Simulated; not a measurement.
# Ba2HgF2, PBE: a self-consistent calculation at fixed positions

Program: an electronic-structure code (development build), plane waves with its own PAW datasets. The cell is a known structure type with other elements put in, then strained and with its atoms displaced. It was generated, and needn't be a real material.

## Input

Lengths are in Å, energies in eV and positions fractional. Keys for the starting density, mixing and convergence are left out.

```yaml
crystal:
  lattice:
    - [0.107252, 4.320315, -0.049864]
    - [4.106939, 0.107252, -0.015243]
    - [2.13106, 2.292176, -7.146807]
  atoms:
    - { symbol: Ba, position: [0.358267, 0.331303, 0.317561] }
    - { symbol: Ba, position: [0.656479, 0.65718, 0.685173] }
    - { symbol: Hg, position: [0.999466, 0.002243, 8.8e-05] }
    - { symbol: F, position: [0.134609, 0.144484, 0.715717] }
    - { symbol: F, position: [0.882424, 0.872717, 0.276106] }
kpoints:
  mp_grid: { grid: [5, 5, 3], shift: [0.0, 0.5, 0.0] }
magnetization:
  spin_polarized: false
scf:
  occupations: { method: fermi_dirac }
  lower_state_search: "off"
hamiltonian:
  pseudopotentials: { kind: paw }
  xc: pbe
basis:
  ecutwfc: 420
```

## Result

- Free energy: -27330.1820 eV per cell, -5466.0364 eV per atom (its zero depends on the PAW datasets)
- Energy extrapolated to zero smearing: -27330.1297 eV per cell
- Valence electrons: 54
- k-points at the start of the run: 38
- Spin: not polarised

Electrons near each atom are the smooth valence density's integral over a sphere (radii in Å: Ba 1.40, Hg 1.40, F 0.96). The spheres may overlap, only waves up to 11 Å⁻¹ are summed, and the values aren't ionic charges.

| Atom | Electrons |
|---|---|
| Ba 1 | 7.39 |
| Ba 2 | 7.38 |
| Hg 3 | 18.86 |
| F 4 | 6.73 |
| F 5 | 6.75 |

Long-wave Fourier components of the smooth valence density, as its integral over the cell times exp(-iG·r), in electrons:

| h k l | d, Å | Re | Im |
|---|---|---|---|
| 0 0 1 | 7.113 | 9.42 | -0.01 |
| 1 0 1 | 4.155 | 17.0 | 0.16 |
| 1 0 0 | 4.104 | 17.6 | -0.12 |
| 0 1 1 | 3.949 | 16.7 | -0.59 |
| 0 1 0 | 3.936 | 17.7 | -0.84 |
| 0 0 2 | 3.556 | -2.51 | -0.45 |
| 1 0 2 | 3.228 | 10.5 | -0.42 |
| 1 0 -1 | 3.157 | 11.0 | 0.52 |
| 0 1 2 | 3.112 | 10.1 | -0.02 |
| 0 1 -1 | 3.093 | 10.3 | 0.91 |
| 1 1 1 | 3.052 | 30.5 | -1.17 |
| 1 -1 0 | 2.901 | 29.1 | -0.30 |
| 1 1 2 | 2.826 | 5.97 | 0.13 |
| 1 1 0 | 2.784 | 8.56 | -0.01 |

This state isn't known to be the ground state.
